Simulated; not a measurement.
# Cu2Sc2O4, r2SCAN: a self-consistent calculation at fixed positions

Program: an electronic-structure code (development build), plane waves with its own PAW datasets. The cell matches entry 4000167 of the Crystallography Open Database, at 1.047 times its volume per atom.

## Input

Lengths are in Å, energies in eV and positions fractional. Keys for the starting density, mixing and convergence are left out.

```yaml
crystal:
  lattice:
    - [3.29228963, 0.0, 0.0]
    - [-1.64614482, 2.85120893, 0.0]
    - [0.0, 0.0, 11.60760064]
  atoms:
    - { symbol: Cu, position: [0.3333, 0.6667, 0.25] }
    - { symbol: Cu, position: [0.6666, 0.3333, 0.75] }
    - { symbol: Sc, position: [0.0, 0.0, 0.0] }
    - { symbol: Sc, position: [0.0, 0.0, 0.5] }
    - { symbol: O, position: [0.3333, 0.6667, 0.08994] }
    - { symbol: O, position: [0.6666, 0.3333, 0.58994] }
    - { symbol: O, position: [0.3333, 0.6667, 0.41006] }
    - { symbol: O, position: [0.6667, 0.3334, 0.91006] }
kpoints:
  mp_grid: { grid: [6, 6, 2], shift: [0.0, 0.0, 0.5] }
magnetization:
  spin_polarized: false
scf:
  occupations: { method: methfessel_paxton, width: 0.1715 }
hamiltonian:
  pseudopotentials: { kind: paw }
  xc: r2scan
basis:
  ecutwfc: 500
```

## Result

- Free energy: -19828.1368 eV per cell, -2478.5171 eV per atom (its zero depends on the PAW datasets)
- Energy extrapolated to zero smearing: -19828.1368 eV per cell
- Valence electrons: 84
- k-points at the start of the run: 36
- Spin: not polarised

Electrons near each atom are the smooth valence density's integral over a sphere (radii in Å: Cu 1.40, Sc 1.40, O 0.95). The spheres may overlap, only waves up to 11 Å⁻¹ are summed, and the values aren't ionic charges.

| Atom | Electrons |
|---|---|
| Cu 1 | 18.87 |
| Cu 2 | 18.87 |
| Sc 3 | 9.75 |
| Sc 4 | 9.76 |
| O 5 | 5.76 |
| O 6 | 5.76 |
| O 7 | 5.76 |
| O 8 | 5.76 |

Long-wave Fourier components of the smooth valence density, as its integral over the cell times exp(-iG·r), in electrons:

| h k l | d, Å | Re | Im |
|---|---|---|---|
| 0 0 2 | 5.804 | -7.25 | 0.00 |
| 0 0 4 | 2.902 | 29.7 | 0.00 |
| 0 1 0 | 2.851 | -11.0 | 0.00 |
| 1 -1 0 | 2.851 | -11.0 | -0.01 |
| 1 0 0 | 2.851 | -11.0 | -0.01 |
| 0 1 1 | 2.769 | 32.2 | 0.00 |
| 0 1 -1 | 2.769 | -32.2 | 0.00 |
| 1 -1 1 | 2.769 | 32.2 | 0.01 |
| 1 -1 -1 | 2.769 | -32.2 | -0.01 |
| 1 0 1 | 2.769 | -32.2 | -0.01 |
| 1 0 -1 | 2.769 | 32.2 | 0.01 |
| 0 1 2 | 2.559 | 20.8 | 0.00 |
| 0 1 -2 | 2.559 | 20.8 | 0.00 |
| 1 -1 2 | 2.559 | 20.8 | 0.00 |

This state isn't known to be the ground state.
